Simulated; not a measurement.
# Eu2Os2B5, a composed functional: a self-consistent calculation at fixed positions

Program: an electronic-structure code (development build), plane waves with its own PAW datasets. The cell is a crystal's, with a point defect. It was generated, and needn't be a real material.

## Input

Lengths are in Å, energies in eV and positions fractional. Keys for the starting density, mixing and convergence are left out.

```yaml
crystal:
  lattice:
    - [0.041872, 4.15188, 0.033848]
    - [0.584617, -2.02512, 5.101062]
    - [6.311626, -2.007748, -0.032272]
  atoms:
    - { symbol: Eu, position: [0.064595, 0.452802, 0.246339] }
    - { symbol: Eu, position: [0.395624, 0.560841, 0.768582] }
    - { symbol: Os, position: [0.892428, 0.854565, 0.407904] }
    - { symbol: Os, position: [0.603025, 0.149429, 0.594963] }
    - { symbol: B, position: [0.49782, 0.069651, 0.864696] }
    - { symbol: B, position: [0.564731, 0.954598, 0.116953] }
    - { symbol: B, position: [0.766184, 0.495002, 0.510643] }
    - { symbol: B, position: [0.329846, 0.971535, 0.316154] }
    - { symbol: B, position: [0.074142, 0.021504, 0.677122] }
kpoints:
  mp_grid: { grid: [5, 4, 3], shift: [0.5, 0.5, 0.0] }
magnetization:
  spin_polarized: false
scf:
  occupations: { method: cold, width: 0.0307 }
  lower_state_search: "off"
hamiltonian:
  pseudopotentials: { kind: paw }
  xc: { exchange: { rpw86: 0.23, slater: 0.77 }, correlation: lyp }
basis:
  ecutwfc: 420
```

## Result

- Free energy: -40085.4732 eV per cell, -4453.9415 eV per atom (its zero depends on the PAW datasets)
- Energy extrapolated to zero smearing: -40085.4719 eV per cell
- Valence electrons: 81
- k-points at the start of the run: 30
- Spin: not polarised

Electrons near each atom are the smooth valence density's integral over a sphere (radii in Å: Eu 1.40, Os 1.40, B 1.15). The spheres may overlap, only waves up to 11 Å⁻¹ are summed, and the values aren't ionic charges.

| Atom | Electrons |
|---|---|
| Eu 1 | 14.84 |
| Eu 2 | 14.81 |
| Os 3 | 15.64 |
| Os 4 | 15.71 |
| B 5 | 3.39 |
| B 6 | 3.01 |
| B 7 | 3.80 |
| B 8 | 3.21 |
| B 9 | 3.16 |

Long-wave Fourier components of the smooth valence density, as its integral over the cell times exp(-iG·r), in electrons:

| h k l | d, Å | Re | Im |
|---|---|---|---|
| 0 0 1 | 6.290 | -22.3 | 0.44 |
| 0 1 0 | 5.119 | -3.21 | 0.58 |
| 0 1 1 | 4.214 | -6.08 | 0.72 |
| 0 1 -1 | 3.764 | -13.2 | 0.05 |
| 1 0 0 | 3.763 | -1.27 | 2.22 |
| 1 -1 -1 | 3.685 | -0.57 | 4.15 |
| 1 0 -1 | 3.637 | -5.74 | 14.4 |
| 1 -1 0 | 3.633 | -5.40 | 7.79 |
| 0 0 2 | 3.145 | -12.9 | 1.47 |
| 1 0 1 | 2.934 | -1.22 | -32.5 |
| 1 -1 -2 | 2.862 | 2.82 | -30.7 |
| 0 1 2 | 2.828 | 5.19 | -1.87 |
| 1 -1 1 | 2.790 | -2.47 | 10.7 |
| 1 0 -2 | 2.761 | -3.31 | 6.37 |

This state isn't known to be the ground state.
